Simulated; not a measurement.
# DyAg2In, PBE: a self-consistent calculation at fixed positions

Program: an electronic-structure code (development build), plane waves with its own PAW datasets. The cell is strained, with displaced atoms. It was generated, and needn't be a real material.

## Input

Lengths are in Å, energies in eV and positions fractional. Keys for the starting density, mixing and convergence are left out.

```yaml
crystal:
  lattice:
    - [0.125623, 3.422496, 3.346431]
    - [3.506029, -0.11817, 3.590224]
    - [3.411029, 3.571288, -0.02317]
  atoms:
    - { symbol: Dy, position: [0.001707, 0.989845, 0.032433] }
    - { symbol: Ag, position: [0.252371, 0.25772, 0.251453] }
    - { symbol: Ag, position: [0.730452, 0.739464, 0.740553] }
    - { symbol: In, position: [0.489378, 0.496439, 0.5194] }
kpoints:
  mp_grid: { grid: [5, 4, 5], shift: [0.0, 0.5, 0.5] }
magnetization:
  spin_polarized: false
scf:
  occupations: { method: fermi_dirac }
  lower_state_search: "off"
hamiltonian:
  pseudopotentials: { kind: paw }
  xc: pbe
basis:
  ecutwfc: 420
```

## Result

- Free energy: -31381.8283 eV per cell, -7845.4571 eV per atom (its zero depends on the PAW datasets)
- Energy extrapolated to zero smearing: -31381.4160 eV per cell
- Valence electrons: 71
- k-points at the start of the run: 50
- Spin: not polarised

Electrons near each atom are the smooth valence density's integral over a sphere (radii in Å: Dy 1.40, Ag 1.40, In 1.40). The spheres may overlap, only waves up to 11 Å⁻¹ are summed, and the values aren't ionic charges.

| Atom | Electrons |
|---|---|
| Dy 1 | 17.96 |
| Ag 2 | 18.14 |
| Ag 3 | 18.16 |
| In 4 | 11.49 |

Long-wave Fourier components of the smooth valence density, as its integral over the cell times exp(-iG·r), in electrons:

| h k l | d, Å | Re | Im |
|---|---|---|---|
| 0 1 0 | 4.186 | 3.99 | 0.75 |
| 0 0 1 | 4.031 | 4.41 | -1.95 |
| 1 1 1 | 4.008 | 10.3 | -1.54 |
| 1 0 0 | 3.813 | 3.58 | -0.88 |
| 1 0 1 | 3.548 | -5.49 | -5.71 |
| 1 1 0 | 3.467 | -5.14 | -0.23 |
| 0 1 1 | 3.390 | -5.38 | -3.68 |
| 0 1 -1 | 2.580 | 39.5 | 3.54 |
| 1 2 1 | 2.506 | 38.3 | 1.03 |
| 1 1 2 | 2.467 | 37.0 | -2.34 |
| 1 -1 0 | 2.436 | 37.7 | 0.43 |
| 2 1 1 | 2.390 | 36.2 | 1.36 |
| 1 0 -1 | 2.349 | 36.1 | 3.66 |
| 1 -1 1 | 2.178 | 3.07 | -2.30 |

This state isn't known to be the ground state.
